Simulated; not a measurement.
# NaScSe2, r2SCAN: a self-consistent calculation at fixed positions

Program: an electronic-structure code (development build), plane waves with its own PAW datasets. The cell is a known structure type with other elements put in, at an estimated volume. It was generated, and needn't be a real material.

## Input

Lengths are in Å, energies in eV and positions fractional. Keys for the starting density, mixing and convergence are left out.

```yaml
crystal:
  lattice:
    - [4.040764, 0.0, 0.0]
    - [-2.020382, 3.499405, 0.0]
    - [-2.020382, 1.166468, 7.189539]
  atoms:
    - { symbol: Na, position: [0.0, 0.0, 0.0] }
    - { symbol: Sc, position: [0.5, 0.5, 0.5] }
    - { symbol: Se, position: [0.2401, 0.7599, 0.7203] }
    - { symbol: Se, position: [0.7599, 0.2401, 0.2797] }
kpoints:
  mp_grid: { grid: [5, 5, 3], shift: [0.0, 0.0, 0.5] }
magnetization:
  spin_polarized: false
scf:
  occupations: { method: fermi_dirac, width: 0.0373 }
  lower_state_search: "off"
hamiltonian:
  pseudopotentials: { kind: paw }
  xc: r2scan
basis:
  ecutwfc: 500
```

## Result

- Free energy: -14592.6691 eV per cell, -3648.1673 eV per atom (its zero depends on the PAW datasets)
- Energy extrapolated to zero smearing: -14592.6691 eV per cell
- Valence electrons: 52
- k-points at the start of the run: 24
- Spin: not polarised

Electrons near each atom are the smooth valence density's integral over a sphere (radii in Å: Na 1.40, Sc 1.40, Se 1.40). The spheres may overlap, only waves up to 11 Å⁻¹ are summed, and the values aren't ionic charges.

| Atom | Electrons |
|---|---|
| Na 1 | 8.18 |
| Sc 2 | 9.25 |
| Se 3 | 15.08 |
| Se 4 | 15.08 |

Long-wave Fourier components of the smooth valence density, as its integral over the cell times exp(-iG·r), in electrons:

| h k l | d, Å | Re | Im |
|---|---|---|---|
| 0 0 1 | 7.189 | -6.85 | 0.00 |
| 0 0 2 | 3.595 | -8.51 | 0.00 |
| 0 1 0 | 3.454 | 1.59 | 0.00 |
| 1 0 0 | 3.454 | 1.59 | 0.00 |
| 1 -1 -1 | 3.454 | 1.59 | 0.00 |
| 0 1 1 | 3.329 | -9.55 | 0.00 |
| 1 0 -1 | 3.329 | -9.55 | 0.00 |
| 1 -1 0 | 3.329 | -9.55 | 0.00 |
| 0 1 -1 | 2.935 | 33.5 | 0.00 |
| 1 0 1 | 2.935 | 33.5 | 0.00 |
| 1 -1 -2 | 2.935 | 33.5 | 0.00 |
| 0 1 2 | 2.718 | 6.94 | 0.00 |
| 1 0 -2 | 2.718 | 6.94 | 0.00 |
| 1 -1 1 | 2.718 | 6.94 | 0.00 |

This state isn't known to be the ground state.
